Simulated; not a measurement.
# CoAuF3, a composed functional: a self-consistent calculation at fixed positions

Program: an electronic-structure code (development build), plane waves with its own PAW datasets. The cell is a known structure type with other elements put in, at an estimated volume. It was generated, and needn't be a real material.

## Input

Lengths are in Å, energies in eV and positions fractional. Keys for the starting density, mixing and convergence are left out.

```yaml
crystal:
  lattice:
    - [3.81232098, 0.0, 0.0]
    - [0.0, 3.81232098, 0.0]
    - [0.0, 0.0, 3.81232098]
  atoms:
    - { symbol: Co, position: [0.5, 0.5, 0.5] }
    - { symbol: Au, position: [0.0, 0.0, 0.0] }
    - { symbol: F, position: [0.5, 0.5, 0.0] }
    - { symbol: F, position: [0.0, 0.5, 0.5] }
    - { symbol: F, position: [0.5, 0.0, 0.5] }
kpoints:
  mp_grid: { grid: [5, 5, 5], shift: [0.5, 0.5, 0.5] }
magnetization:
  spin_polarized: false
scf:
  occupations: { method: gaussian, width: 0.0232 }
  lower_state_search: "off"
hamiltonian:
  pseudopotentials: { kind: paw }
  xc:
    exchange: { pbe: { weight: 1.0, kappa: 0.931, mu: 0.2196 } }
    correlation: { pbe: { weight: 1.0, beta: 0.0697 } }
basis:
  ecutwfc: 420
```

## Result

- Free energy: -20699.9838 eV per cell, -4139.9968 eV per atom (its zero depends on the PAW datasets)
- Energy extrapolated to zero smearing: -20699.9833 eV per cell
- Valence electrons: 57
- k-points at the start of the run: 10
- Spin: not polarised

Electrons near each atom are the smooth valence density's integral over a sphere (radii in Å: Co 1.39, Au 1.40, F 0.96). The spheres may overlap, only waves up to 11 Å⁻¹ are summed, and the values aren't ionic charges.

| Atom | Electrons |
|---|---|
| Co 1 | 17.55 |
| Au 2 | 17.58 |
| F 3 | 6.73 |
| F 4 | 6.73 |
| F 5 | 6.73 |

Long-wave Fourier components of the smooth valence density, as its integral over the cell times exp(-iG·r), in electrons:

| h k l | d, Å | Re | Im |
|---|---|---|---|
| 0 0 1 | 3.812 | -5.82 | 0.00 |
| 0 1 0 | 3.812 | -5.82 | 0.00 |
| 1 0 0 | 3.812 | -5.82 | 0.00 |
| 0 1 1 | 2.696 | 17.4 | 0.00 |
| 0 1 -1 | 2.696 | 17.4 | 0.00 |
| 1 0 1 | 2.696 | 17.4 | 0.00 |
| 1 0 -1 | 2.696 | 17.4 | 0.00 |
| 1 1 0 | 2.696 | 17.4 | 0.00 |
| 1 -1 0 | 2.696 | 17.4 | 0.00 |
| 1 1 1 | 2.201 | 11.1 | 0.00 |
| 1 1 -1 | 2.201 | 11.1 | 0.00 |
| 1 -1 1 | 2.201 | 11.1 | 0.00 |
| 1 -1 -1 | 2.201 | 11.1 | 0.00 |
| 0 0 2 | 1.906 | 27.1 | 0.00 |

This state isn't known to be the ground state.
